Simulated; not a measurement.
# Sn2I2Ag2Cl2, PBE0: a self-consistent calculation at fixed positions

Program: an electronic-structure code (development build), plane waves with its own PAW datasets. The cell is a known structure type with other elements put in, then strained and with its atoms displaced. It was generated, and needn't be a real material.

## Input

Lengths are in Å, energies in eV and positions fractional. Keys for the starting density, mixing and convergence are left out.

```yaml
crystal:
  lattice:
    - [4.615222, -0.113174, -0.078089]
    - [2.491052, -7.401196, -0.075828]
    - [0.123463, -0.03588, -6.853953]
  atoms:
    - { symbol: Sn, position: [0.411361, 0.214221, 0.255308] }
    - { symbol: Sn, position: [0.591301, 0.797645, 0.745724] }
    - { symbol: I, position: [0.28721, 0.402195, 0.74089] }
    - { symbol: I, position: [0.715178, 0.603679, 0.250334] }
    - { symbol: Ag, position: [0.889688, 0.234642, 0.756793] }
    - { symbol: Ag, position: [0.098946, 0.77631, 0.243379] }
    - { symbol: Cl, position: [0.985498, 0.004296, 0.504155] }
    - { symbol: Cl, position: [0.012762, 0.984213, 0.996734] }
kpoints:
  mp_grid: { grid: [3, 1, 2], shift: [0, 0, 0] }
magnetization:
  spin_polarized: false
scf:
  occupations: { method: methfessel_paxton, width: 0.0202 }
hamiltonian:
  pseudopotentials: { kind: paw }
  xc: pbe0
basis:
  ecutwfc: 420
```

## Result

The hybrid ran on the mesh above. Its free energy and density were then corrected to a 4×3×3 mesh, by adding the change that a PBE run showed between the two meshes.

- Free energy: -44435.1324 eV per cell, -5554.3916 eV per atom (its zero depends on the PAW datasets)
- Valence electrons: 114
- k-points at the start of the run: 4
- Spin: not polarised

Electrons near each atom are the smooth valence density's integral over a sphere (radii in Å: Sn 1.40, I 1.40, Ag 1.40, Cl 1.28). The spheres may overlap, only waves up to 11 Å⁻¹ are summed, and the values aren't ionic charges.

| Atom | Electrons |
|---|---|
| Sn 1 | 11.85 |
| Sn 2 | 11.84 |
| I 3 | 15.16 |
| I 4 | 15.16 |
| Ag 5 | 18.22 |
| Ag 6 | 18.31 |
| Cl 7 | 6.27 |
| Cl 8 | 6.35 |

Long-wave Fourier components of the smooth valence density, as its integral over the cell times exp(-iG·r), in electrons:

| h k l | d, Å | Re | Im |
|---|---|---|---|
| 0 1 0 | 7.338 | -1.33 | 0.50 |
| 0 0 1 | 6.851 | -0.18 | 0.22 |
| 0 1 1 | 5.030 | 27.8 | 0.85 |
| 0 1 -1 | 4.985 | -26.5 | 1.52 |
| 1 1 0 | 4.460 | 6.65 | 1.37 |
| 1 0 0 | 4.337 | 11.3 | 1.16 |
| 1 1 1 | 3.801 | 12.8 | -0.67 |
| 1 0 1 | 3.715 | -2.92 | -0.57 |
| 1 1 -1 | 3.678 | -9.55 | -1.07 |
| 0 2 0 | 3.669 | -27.9 | 3.47 |
| 1 0 -1 | 3.616 | 6.10 | 0.47 |
| 1 2 0 | 3.440 | 19.1 | -0.40 |
| 0 0 2 | 3.425 | -59.3 | -1.13 |
| 1 -1 0 | 3.275 | 15.9 | -0.85 |

This state isn't known to be the ground state.
